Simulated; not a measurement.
# N8Be4Si4, r2SCAN: a self-consistent calculation at fixed positions

Program: an electronic-structure code (development build), plane waves with its own PAW datasets. The cell is strained, with displaced atoms. It was generated, and needn't be a real material.

## Input

Lengths are in Å, energies in eV and positions fractional. Keys for the starting density, mixing and convergence are left out.

```yaml
crystal:
  lattice:
    - [5.140274, 0.0913, -0.073742]
    - [0.105425, 5.824888, -0.019625]
    - [-0.069252, -0.015961, 4.810026]
  atoms:
    - { symbol: "N", position: [0.101495, 0.102521, 0.374259] }
    - { symbol: "N", position: [0.917156, 0.868204, 0.882072] }
    - { symbol: "N", position: [0.452445, 0.629141, 0.840203] }
    - { symbol: "N", position: [0.583108, 0.421805, 0.341951] }
    - { symbol: Be, position: [0.074139, 0.630638, 0.964409] }
    - { symbol: Be, position: [0.946956, 0.343829, 0.510944] }
    - { symbol: Be, position: [0.394982, 0.136556, 0.510334] }
    - { symbol: Be, position: [0.550306, 0.875284, 0.998225] }
    - { symbol: "N", position: [0.062445, 0.609983, 0.322886] }
    - { symbol: "N", position: [0.890741, 0.385489, 0.856803] }
    - { symbol: "N", position: [0.405355, 0.10711, 0.846207] }
    - { symbol: "N", position: [0.578241, 0.878811, 0.3177] }
    - { symbol: Si, position: [0.089266, 0.131992, 0.004598] }
    - { symbol: Si, position: [0.921581, 0.855973, 0.514893] }
    - { symbol: Si, position: [0.431166, 0.651738, 0.509614] }
    - { symbol: Si, position: [0.546342, 0.396141, 0.98823] }
kpoints:
  mp_grid: { grid: [4, 3, 4], shift: [0.0, 0.0, 0.0] }
magnetization:
  spin_polarized: false
scf:
  occupations: { method: fermi_dirac }
  lower_state_search: "off"
hamiltonian:
  pseudopotentials: { kind: paw }
  xc: r2scan
basis:
  ecutwfc: 500
```

## Result

- Free energy: -6023.7283 eV per cell, -376.4830 eV per atom (its zero depends on the PAW datasets)
- Energy extrapolated to zero smearing: -6023.7283 eV per cell
- Valence electrons: 64
- k-points at the start of the run: 26
- Spin: not polarised

Electrons near each atom are the smooth valence density's integral over a sphere (radii in Å: N 1.02, Be 1.31, Si 1.40). The spheres may overlap, only waves up to 11 Å⁻¹ are summed, and the values aren't ionic charges.

| Atom | Electrons |
|---|---|
| N 1 | 5.26 |
| N 2 | 5.20 |
| N 3 | 5.53 |
| N 4 | 5.21 |
| Be 5 | 3.29 |
| Be 6 | 2.90 |
| Be 7 | 3.23 |
| Be 8 | 3.88 |
| N 9 | 5.02 |
| N 10 | 5.13 |
| N 11 | 5.21 |
| N 12 | 5.16 |
| Si 13 | 4.72 |
| Si 14 | 4.63 |
| Si 15 | 5.45 |
| Si 16 | 5.42 |

Long-wave Fourier components of the smooth valence density, as the integral over the cell of the density times exp(-iG·r), in electrons:

| h k l | d, Å | Re | Im |
|---|---|---|---|
| 0 1 0 | 5.822 | -0.60 | 2.54 |
| 1 0 0 | 5.136 | -0.97 | 0.32 |
| 0 0 1 | 4.809 | 1.50 | -0.33 |
| 1 1 0 | 3.922 | 0.61 | -3.82 |
| 1 -1 0 | 3.785 | 3.78 | -1.94 |
| 0 1 -1 | 3.718 | -1.03 | -1.23 |
| 0 1 1 | 3.697 | 1.06 | -0.47 |
| 1 0 -1 | 3.561 | -0.12 | 1.90 |
| 1 0 1 | 3.461 | -0.39 | 0.88 |
| 1 1 -1 | 3.078 | -1.46 | -0.16 |
| 1 1 1 | 3.001 | 0.34 | 1.42 |
| 1 -1 -1 | 2.999 | -1.28 | -0.70 |
| 1 -1 1 | 2.950 | -0.47 | -0.88 |
| 0 2 0 | 2.911 | 3.86 | -0.46 |

This state isn't known to be the ground state.
